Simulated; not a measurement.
# Al4Cu2Mg2, r2SCAN: a self-consistent calculation at fixed positions

Program: an electronic-structure code (development build), plane waves with its own PAW datasets. The cell is strained, with displaced atoms. It was generated, and needn't be a real material.

## Input

Lengths are in Å, energies in eV and positions fractional. Keys for the starting density, mixing and convergence are left out.

```yaml
crystal:
  lattice:
    - [4.037668, 0.078731, 0.026213]
    - [1.927924, -4.608711, 0.058739]
    - [-0.046546, 0.070176, -7.066287]
  atoms:
    - { symbol: Al, position: [0.398272, 0.247064, 0.932281] }
    - { symbol: Al, position: [0.614737, 0.758587, 0.456865] }
    - { symbol: Al, position: [0.729848, 0.64688, 0.062358] }
    - { symbol: Al, position: [0.347951, 0.335197, 0.567029] }
    - { symbol: Cu, position: [0.71599, 0.42928, 0.756073] }
    - { symbol: Cu, position: [0.181201, 0.564883, 0.244687] }
    - { symbol: Mg, position: [0.136227, 0.809657, 0.742863] }
    - { symbol: Mg, position: [0.905243, 0.108185, 0.253196] }
kpoints:
  mp_grid: { grid: [5, 4, 3], shift: [0.5, 0.5, 0.5] }
magnetization:
  spin_polarized: false
scf:
  occupations: { method: fermi_dirac }
  lower_state_search: "off"
hamiltonian:
  pseudopotentials: { kind: paw }
  xc: r2scan
basis:
  ecutwfc: 500
```

## Result

- Free energy: -19276.5152 eV per cell, -2409.5644 eV per atom (its zero depends on the PAW datasets)
- Energy extrapolated to zero smearing: -19276.4833 eV per cell
- Valence electrons: 70
- k-points at the start of the run: 30
- Spin: not polarised

Electrons near each atom are the smooth valence density's integral over a sphere (radii in Å: Al 1.40, Cu 1.40, Mg 1.40). The spheres may overlap, only waves up to 11 Å⁻¹ are summed, and the values aren't ionic charges.

| Atom | Electrons |
|---|---|
| Al 1 | 2.20 |
| Al 2 | 2.10 |
| Al 3 | 2.35 |
| Al 4 | 2.40 |
| Cu 5 | 19.05 |
| Cu 6 | 18.87 |
| Mg 7 | 9.07 |
| Mg 8 | 8.92 |

Long-wave Fourier components of the smooth valence density, as the integral over the cell of the density times exp(-iG·r), in electrons:

| h k l | d, Å | Re | Im |
|---|---|---|---|
| 0 0 1 | 7.065 | 0.60 | 0.39 |
| 0 1 0 | 4.645 | -22.8 | 1.88 |
| 0 1 -1 | 3.917 | -4.06 | 2.35 |
| 0 1 1 | 3.846 | 1.09 | -3.66 |
| 1 0 0 | 3.755 | 12.4 | -0.18 |
| 1 1 0 | 3.649 | 21.8 | 5.55 |
| 0 0 2 | 3.532 | -43.7 | -0.45 |
| 1 0 -1 | 3.322 | 18.2 | 11.9 |
| 1 0 1 | 3.310 | -18.0 | -10.6 |
| 1 1 -1 | 3.269 | -23.5 | -9.46 |
| 1 1 1 | 3.216 | 22.9 | 9.19 |
| 0 1 -2 | 2.839 | 16.0 | -1.76 |
| 0 1 2 | 2.785 | 19.2 | -1.34 |
| 1 0 -2 | 2.579 | -10.4 | 1.28 |

This state isn't known to be the ground state.
